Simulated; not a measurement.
# Ga4Sr4Sn4, r2SCAN: a self-consistent calculation at fixed positions

Program: an electronic-structure code (development build), plane waves with its own PAW datasets. The cell is strained, with displaced atoms. It was generated, and needn't be a real material.

## Input

Lengths are in Å, energies in eV and positions fractional. Keys for the starting density, mixing and convergence are left out.

```yaml
crystal:
  lattice:
    - [4.816853, -0.183453, -0.023321]
    - [-2.567302, 4.036655, 0.015573]
    - [-0.09562, 0.018525, 18.690618]
  atoms:
    - { symbol: Ga, position: [0.338493, 0.675733, 0.157943] }
    - { symbol: Ga, position: [0.682909, 0.343205, 0.653607] }
    - { symbol: Ga, position: [0.361353, 0.692518, 0.339229] }
    - { symbol: Ga, position: [0.68692, 0.333253, 0.834492] }
    - { symbol: Sr, position: [0.00316, 0.008866, 0.996479] }
    - { symbol: Sr, position: [0.008305, 0.025355, 0.502523] }
    - { symbol: Sn, position: [0.321463, 0.693136, 0.619265] }
    - { symbol: Sn, position: [0.683104, 0.331139, 0.118065] }
    - { symbol: Sn, position: [0.390975, 0.691818, 0.875771] }
    - { symbol: Sn, position: [0.633563, 0.282746, 0.384691] }
    - { symbol: Sr, position: [0.030013, 0.032082, 0.246811] }
    - { symbol: Sr, position: [0.998198, 0.97994, 0.751065] }
kpoints:
  mp_grid: { grid: [5, 5, 1], shift: [0.0, 0.0, 0.5] }
magnetization:
  spin_polarized: false
scf:
  occupations: { method: fermi_dirac }
  lower_state_search: "off"
hamiltonian:
  pseudopotentials: { kind: paw }
  xc: r2scan
basis:
  ecutwfc: 500
```

## Result

- Free energy: -53542.6672 eV per cell, -4461.8889 eV per atom (its zero depends on the PAW datasets)
- Energy extrapolated to zero smearing: -53542.6146 eV per cell
- Valence electrons: 148
- k-points at the start of the run: 13
- Spin: not polarised

Electrons near each atom are the smooth valence density's integral over a sphere (radii in Å: Ga 1.40, Sr 1.40, Sn 1.40). The spheres may overlap, only waves up to 11 Å⁻¹ are summed, and the values aren't ionic charges.

| Atom | Electrons |
|---|---|
| Ga 1 | 11.98 |
| Ga 2 | 12.00 |
| Ga 3 | 11.98 |
| Ga 4 | 11.98 |
| Sr 5 | 7.94 |
| Sr 6 | 7.96 |
| Sn 7 | 12.38 |
| Sn 8 | 12.34 |
| Sn 9 | 12.33 |
| Sn 10 | 12.33 |
| Sr 11 | 8.08 |
| Sr 12 | 8.09 |

Long-wave Fourier components of the smooth valence density, as its integral over the cell times exp(-iG·r), in electrons:

| h k l | d, Å | Re | Im |
|---|---|---|---|
| 0 0 1 | 18.690 | -0.82 | 1.01 |
| 0 0 2 | 9.345 | -17.1 | -1.08 |
| 0 0 3 | 6.230 | -2.29 | -0.69 |
| 0 0 4 | 4.673 | -44.0 | -2.70 |
| 1 -1 0 | 4.252 | -20.5 | 1.85 |
| 1 -1 -1 | 4.155 | -4.83 | 1.98 |
| 1 -1 1 | 4.138 | 10.6 | 2.14 |
| 1 0 0 | 3.966 | -19.5 | 2.03 |
| 0 1 0 | 3.936 | -9.69 | -0.20 |
| 1 0 -1 | 3.885 | 10.3 | -0.08 |
| 1 -1 -2 | 3.884 | 10.7 | -3.79 |
| 1 0 1 | 3.874 | -8.83 | 4.69 |
| 1 -1 2 | 3.857 | 4.07 | 3.80 |
| 0 1 1 | 3.853 | 1.76 | -0.56 |

This state isn't known to be the ground state.
